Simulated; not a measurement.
# Ce2, PBE: a self-consistent calculation at fixed positions

Program: an electronic-structure code (development build), plane waves with its own PAW datasets. The cell is strained, with displaced atoms. It was generated, and needn't be a real material.

## Input

Lengths are in Å, energies in eV and positions fractional. Keys for the starting density, mixing and convergence are left out.

```yaml
crystal:
  lattice:
    - [1.52759651, 2.93324559, -0.02066169]
    - [1.5255904, -2.93221231, 0.00843644]
    - [0.0207284, 0.02541182, -5.18605042]
  atoms:
    - { symbol: Ce, position: [0.09033089, 0.88034091, 0.74334848], spin: 1.0 }
    - { symbol: Ce, position: [0.89773298, 0.09995752, 0.22302453], spin: 1.0 }
kpoints:
  mp_grid: { grid: [7, 7, 4], shift: [0.5, 0.0, 0.0] }
magnetization:
  spin_polarized: true
scf:
  occupations: { method: fermi_dirac }
hamiltonian:
  pseudopotentials: { kind: paw }
  xc: pbe
basis:
  ecutwfc: 420
```

## Result

- Free energy: -13151.0524 eV per cell, -6575.5262 eV per atom (its zero depends on the PAW datasets)
- Energy extrapolated to zero smearing: -13150.9565 eV per cell
- Valence electrons: 24
- k-points at the start of the run: 99
- Spin: collinear, with every site's spin moment under 0.01 μB

Electrons near each atom are the smooth valence density's integral over a sphere (radii in Å: Ce 1.40). The spheres may overlap, only waves up to 11 Å⁻¹ are summed, and the values aren't ionic charges.

| Atom | Electrons |
|---|---|
| Ce 1 | 9.84 |
| Ce 2 | 9.84 |

Long-wave Fourier components of the smooth valence density, as its integral over the cell times exp(-iG·r), in electrons:

| h k l | d, Å | Re | Im |
|---|---|---|---|
| 0 0 1 | 5.186 | 1.12 | 0.12 |
| 1 -1 0 | 2.933 | 2.45 | -0.06 |
| 1 0 0 | 2.709 | 6.21 | 0.23 |
| 0 1 0 | 2.708 | 5.82 | 0.36 |
| 0 0 2 | 2.593 | -6.51 | -1.40 |
| 1 -1 1 | 2.564 | 6.38 | 0.52 |
| 1 -1 -1 | 2.542 | -5.95 | 0.78 |
| 1 0 1 | 2.413 | 3.47 | 0.50 |
| 0 1 1 | 2.403 | -3.16 | -0.53 |
| 0 1 -1 | 2.398 | 3.80 | -0.17 |
| 1 0 -1 | 2.390 | -2.76 | 0.19 |
| 1 -1 2 | 1.952 | -0.34 | -0.06 |
| 1 -1 -2 | 1.933 | -0.87 | 0.21 |
| 1 0 2 | 1.884 | -1.50 | -0.38 |

This state isn't known to be the ground state. An open f shell has many self-consistent states, and a run often ends in a higher one.
